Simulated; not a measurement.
# Sn4Pr2Ni4, a composed functional: a self-consistent calculation at fixed positions

Program: an electronic-structure code (development build), plane waves with its own PAW datasets. The cell is a slab in vacuum. It was generated, and needn't be a real material.

## Input

Lengths are in Å, energies in eV and positions fractional. Keys for the starting density, mixing and convergence are left out.

```yaml
crystal:
  lattice:
    - [4.456586, 0.0, 0.0]
    - [0.026405, 4.421495, 0.0]
    - [0.0, 0.0, 25.67848274]
  atoms:
    - { symbol: Sn, position: [0.787031, 0.799288, 0.47088291] }
    - { symbol: Sn, position: [0.177309, 0.33011, 0.66898356] }
    - { symbol: Sn, position: [0.784302, 0.886918, 0.37697132] }
    - { symbol: Sn, position: [0.274588, 0.356446, 0.57303669] }
    - { symbol: Pr, position: [0.302335, 0.354658, 0.42440509] }
    - { symbol: Pr, position: [0.751642, 0.793915, 0.61788916] }
    - { symbol: Ni, position: [0.779062, 0.338207, 0.33101644] }
    - { symbol: Ni, position: [0.26569, 0.760331, 0.52152918] }
    - { symbol: Ni, position: [0.210776, 0.877441, 0.33114539] }
    - { symbol: Ni, position: [0.787193, 0.324759, 0.52023097] }
kpoints:
  mp_grid: { grid: [4, 4, 1], shift: [0.0, 0.0, 0.0] }
magnetization:
  spin_polarized: false
scf:
  occupations: { method: fermi_dirac, width: 0.0101 }
  lower_state_search: "off"
hamiltonian:
  pseudopotentials: { kind: paw }
  xc: { exchange: rpbe, correlation: vwn5 }
efield:
  axis: 3
  dipole_correction: true
basis:
  ecutwfc: 420
```

## Result

- Free energy: -61884.7441 eV per cell, -6188.4744 eV per atom (its zero depends on the PAW datasets)
- Energy extrapolated to zero smearing: -61884.7372 eV per cell
- Valence electrons: 154
- k-points at the start of the run: 10
- Spin: not polarised

Electrons near each atom are the smooth valence density's integral over a sphere (radii in Å: Sn 1.40, Pr 1.40, Ni 1.38). The spheres may overlap, only waves up to 11 Å⁻¹ are summed, and the values aren't ionic charges.

| Atom | Electrons |
|---|---|
| Sn 1 | 12.70 |
| Sn 2 | 12.40 |
| Sn 3 | 12.80 |
| Sn 4 | 12.73 |
| Pr 5 | 10.45 |
| Pr 6 | 10.44 |
| Ni 7 | 17.43 |
| Ni 8 | 17.81 |
| Ni 9 | 17.48 |
| Ni 10 | 17.66 |

Long-wave Fourier components of the smooth valence density, as its integral over the cell times exp(-iG·r), in electrons:

| h k l | d, Å | Re | Im |
|---|---|---|---|
| 0 0 1 | 25.678 | -117 | -17.8 |
| 0 0 2 | 12.839 | 37.9 | 14.8 |
| 0 0 3 | 8.559 | 16.0 | 8.41 |
| 0 0 4 | 6.420 | -11.5 | -31.0 |
| 0 0 5 | 5.136 | -26.4 | 33.0 |
| 1 0 0 | 4.457 | 14.0 | 0.90 |
| 0 1 0 | 4.421 | -6.48 | 0.01 |
| 1 0 1 | 4.391 | 5.31 | -5.29 |
| 1 0 -1 | 4.391 | -21.0 | 0.55 |
| 0 1 1 | 4.357 | 14.5 | -16.4 |
| 0 1 -1 | 4.357 | -0.53 | 9.70 |
| 0 0 6 | 4.280 | 47.7 | -15.2 |
| 1 0 2 | 4.210 | -20.0 | 7.56 |
| 1 0 -2 | 4.210 | 11.9 | 0.91 |

This state isn't known to be the ground state.
